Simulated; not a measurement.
# NbN, LDA with spin-orbit coupling: a self-consistent calculation at fixed positions

Program: an electronic-structure code (development build), plane waves with its own PAW datasets. The cell matches entry 1537822 of the Crystallography Open Database, at 0.980 times its volume per atom.

## Input

Lengths are in Å, energies in eV and positions fractional. Keys for the starting density, mixing and convergence are left out.

```yaml
crystal:
  lattice:
    - [0.0, 2.17452779, 2.17452779]
    - [2.17452779, 0.0, 2.17452779]
    - [2.17452779, 2.17452779, 0.0]
  atoms:
    - { symbol: Nb, position: [0.5, 0.5, 0.5], spin: 1, spin_axis: [0.70711, 0.70711, 0.0] }
    - { symbol: "N", position: [0.0, 0.0, 0.0] }
kpoints:
  mp_grid: { grid: [7, 7, 7], shift: [0.0, 0.0, 0.0] }
magnetization:
  noncollinear: true
  spin_orbit: true
scf:
  occupations: { method: fermi_dirac, width: 0.0501 }
hamiltonian:
  pseudopotentials: { kind: paw_fr }
  xc: lda
basis:
  ecutwfc: 420
```

## Result

- Free energy: -4819.8787 eV per cell, -2409.9393 eV per atom (its zero depends on the PAW datasets)
- Energy extrapolated to zero smearing: -4819.8738 eV per cell
- Valence electrons: 18
- k-points at the start of the run: 64
- Spin: spinor wavefunctions, with every site's spin moment under 0.01 μB

Electrons near each atom are the smooth valence density's integral over a sphere (radii in Å: Nb 1.40, N 1.02). The spheres may overlap, only waves up to 11 Å⁻¹ are summed, and the values aren't ionic charges.

| Atom | Electrons |
|---|---|
| Nb 1 | 11.89 |
| N 2 | 5.12 |

Long-wave Fourier components of the smooth valence density, as its integral over the cell times exp(-iG·r), in electrons:

| h k l | d, Å | Re | Im |
|---|---|---|---|
| 0 0 1 | 2.511 | -2.55 | 0.00 |
| 0 1 0 | 2.511 | -2.55 | 0.00 |
| 1 0 0 | 2.511 | -2.55 | 0.00 |
| 1 1 1 | 2.511 | -2.55 | 0.00 |
| 0 1 1 | 2.175 | 6.70 | 0.00 |
| 1 0 1 | 2.175 | 6.70 | 0.00 |
| 1 1 0 | 2.175 | 6.70 | 0.00 |
| 0 1 -1 | 1.538 | 3.06 | 0.00 |
| 1 0 -1 | 1.538 | 3.06 | 0.00 |
| 1 1 2 | 1.538 | 3.06 | 0.00 |
| 1 2 1 | 1.538 | 3.06 | 0.00 |
| 1 -1 0 | 1.538 | 3.06 | 0.00 |
| 2 1 1 | 1.538 | 3.06 | 0.00 |
| 0 1 2 | 1.311 | -0.39 | 0.00 |

This state isn't known to be the ground state.
